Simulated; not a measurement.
# Cs4Ru4H8, PBE: a self-consistent calculation at fixed positions

Program: an electronic-structure code (development build), plane waves with its own PAW datasets. The cell is a known structure type with other elements put in, then strained and with its atoms displaced. It was generated, and needn't be a real material.

## Input

Lengths are in Å, energies in eV and positions fractional. Keys for the starting density, mixing and convergence are left out.

```yaml
crystal:
  lattice:
    - [7.651054, 0.081994, -0.056776]
    - [0.049324, 4.574459, 0.014815]
    - [-0.072719, 0.031544, 9.666042]
  atoms:
    - { symbol: Cs, position: [0.401551, 0.286968, 0.157342] }
    - { symbol: Cs, position: [0.1214, 0.714158, 0.68839] }
    - { symbol: Cs, position: [0.877679, 0.241088, 0.334841] }
    - { symbol: Cs, position: [0.593756, 0.747138, 0.818759] }
    - { symbol: Ru, position: [0.439139, 0.252716, 0.521588] }
    - { symbol: Ru, position: [0.057912, 0.828355, 0.030239] }
    - { symbol: Ru, position: [0.944506, 0.241668, 0.966189] }
    - { symbol: Ru, position: [0.540357, 0.790867, 0.466663] }
    - { symbol: H, position: [0.210364, 0.288844, 0.48484] }
    - { symbol: H, position: [0.299425, 0.734619, 0.997731] }
    - { symbol: H, position: [0.723525, 0.262731, 0.997041] }
    - { symbol: H, position: [0.763435, 0.736404, 0.518029] }
    - { symbol: H, position: [0.116015, 0.770205, 0.213273] }
    - { symbol: H, position: [0.383427, 0.231143, 0.707661] }
    - { symbol: H, position: [0.616801, 0.760763, 0.281474] }
    - { symbol: H, position: [0.899549, 0.219773, 0.781287] }
kpoints:
  mp_grid: { grid: [3, 4, 2], shift: [0.0, 0.5, 0.0] }
magnetization:
  spin_polarized: false
scf:
  occupations: { method: fermi_dirac }
  lower_state_search: "off"
hamiltonian:
  pseudopotentials: { kind: paw }
  xc: pbe
basis:
  ecutwfc: 420
```

## Result

- Free energy: -46319.4994 eV per cell, -2894.9687 eV per atom (its zero depends on the PAW datasets)
- Energy extrapolated to zero smearing: -46319.3550 eV per cell
- Valence electrons: 108
- k-points at the start of the run: 12
- Spin: not polarised

Electrons near each atom are the smooth valence density's integral over a sphere (radii in Å: Cs 1.40, Ru 1.40, H 0.66). The spheres may overlap, only waves up to 11 Å⁻¹ are summed, and the values aren't ionic charges.

| Atom | Electrons |
|---|---|
| Cs 1 | 6.71 |
| Cs 2 | 6.70 |
| Cs 3 | 6.70 |
| Cs 4 | 6.70 |
| Ru 5 | 15.13 |
| Ru 6 | 15.25 |
| Ru 7 | 15.33 |
| Ru 8 | 15.12 |
| H 9 | 0.63 |
| H 10 | 0.62 |
| H 11 | 0.66 |
| H 12 | 0.63 |
| H 13 | 0.61 |
| H 14 | 0.62 |
| H 15 | 0.60 |
| H 16 | 0.62 |

Long-wave Fourier components of the smooth valence density, as its integral over the cell times exp(-iG·r), in electrons:

| h k l | d, Å | Re | Im |
|---|---|---|---|
| 0 0 1 | 9.665 | 0.48 | 0.34 |
| 1 0 0 | 7.649 | -1.93 | -2.19 |
| 1 0 -1 | 6.042 | 41.3 | -0.89 |
| 1 0 1 | 5.955 | 43.2 | 1.61 |
| 0 0 2 | 4.832 | 35.9 | 2.29 |
| 0 1 0 | 4.574 | 7.48 | -1.80 |
| 0 1 1 | 4.145 | -1.91 | -2.48 |
| 0 1 -1 | 4.123 | 8.28 | 1.30 |
| 1 0 -2 | 4.114 | 15.4 | -1.64 |
| 1 0 2 | 4.058 | -17.0 | -1.61 |
| 1 1 0 | 3.963 | 5.07 | -1.35 |
| 1 -1 0 | 3.889 | 2.00 | 2.59 |
| 2 0 0 | 3.825 | 36.6 | 2.13 |
| 1 1 -1 | 3.669 | 20.9 | -1.59 |

This state isn't known to be the ground state.
